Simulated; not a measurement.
# AuYb, a composed functional: a self-consistent calculation at fixed positions

Program: an electronic-structure code (development build), plane waves with its own PAW datasets. The cell matches entry 2310080 of the Crystallography Open Database, at 1.009 times its volume per atom.

## Input

Lengths are in Å, energies in eV and positions fractional. Keys for the starting density, mixing and convergence are left out.

```yaml
crystal:
  lattice:
    - [3.57422475, 0.0, 0.0]
    - [0.0, 3.57422475, 0.0]
    - [0.0, 0.0, 3.57422475]
  atoms:
    - { symbol: Au, position: [0.0, 0.0, 0.0] }
    - { symbol: Yb, position: [0.5, 0.5, 0.5], spin: 1.0 }
kpoints:
  mp_grid: { grid: [3, 3, 3], shift: [0, 0, 0] }
magnetization:
  spin_polarized: true
scf:
  occupations: { method: gaussian, width: 0.0838 }
hamiltonian:
  pseudopotentials: { kind: paw }
  xc:
    exchange: pbe
    correlation: pbe
    exx: { coeff: 0.235, omega: 0.336 }
basis:
  ecutwfc: 420
```

## Result

The hybrid ran on the mesh above. Its free energy and density were then corrected to a 5×5×5 mesh, by adding the change that a PBE run showed between the two meshes.

- Free energy: -26947.3767 eV per cell, -13473.6884 eV per atom (its zero depends on the PAW datasets)
- Valence electrons: 43
- k-points at the start of the run: 4
- Spin: collinear
- Total spin moment of the cell: about 0.3 μB

Electrons near each atom are the smooth valence density's integral over a sphere (radii in Å: Au 1.40, Yb 1.40). The spheres may overlap, only waves up to 11 Å⁻¹ are summed, and the values aren't ionic charges. The spin moments are the program's own, from other spheres that don't overlap.

| Atom | Electrons | Spin moment, μB |
|---|---|---|
| Au 1 | 17.92 | 0.09 |
| Yb 2 | 22.16 | 0.09 |

Long-wave Fourier components of the smooth valence density, as its integral over the cell times exp(-iG·r), in electrons:

| h k l | d, Å | Re | Im |
|---|---|---|---|
| 0 0 1 | 3.574 | -4.64 | 0.00 |
| 0 1 0 | 3.574 | -4.64 | 0.00 |
| 1 0 0 | 3.574 | -4.64 | 0.00 |
| 0 1 1 | 2.527 | 24.6 | 0.00 |
| 0 1 -1 | 2.527 | 24.6 | 0.00 |
| 1 0 1 | 2.527 | 24.6 | 0.00 |
| 1 0 -1 | 2.527 | 24.6 | 0.00 |
| 1 1 0 | 2.527 | 24.6 | 0.00 |
| 1 -1 0 | 2.527 | 24.6 | 0.00 |
| 1 1 1 | 2.064 | -5.08 | 0.00 |
| 1 1 -1 | 2.064 | -5.08 | 0.00 |
| 1 -1 1 | 2.064 | -5.08 | 0.00 |
| 1 -1 -1 | 2.064 | -5.08 | 0.00 |
| 0 0 2 | 1.787 | 16.2 | 0.00 |

This state isn't known to be the ground state.
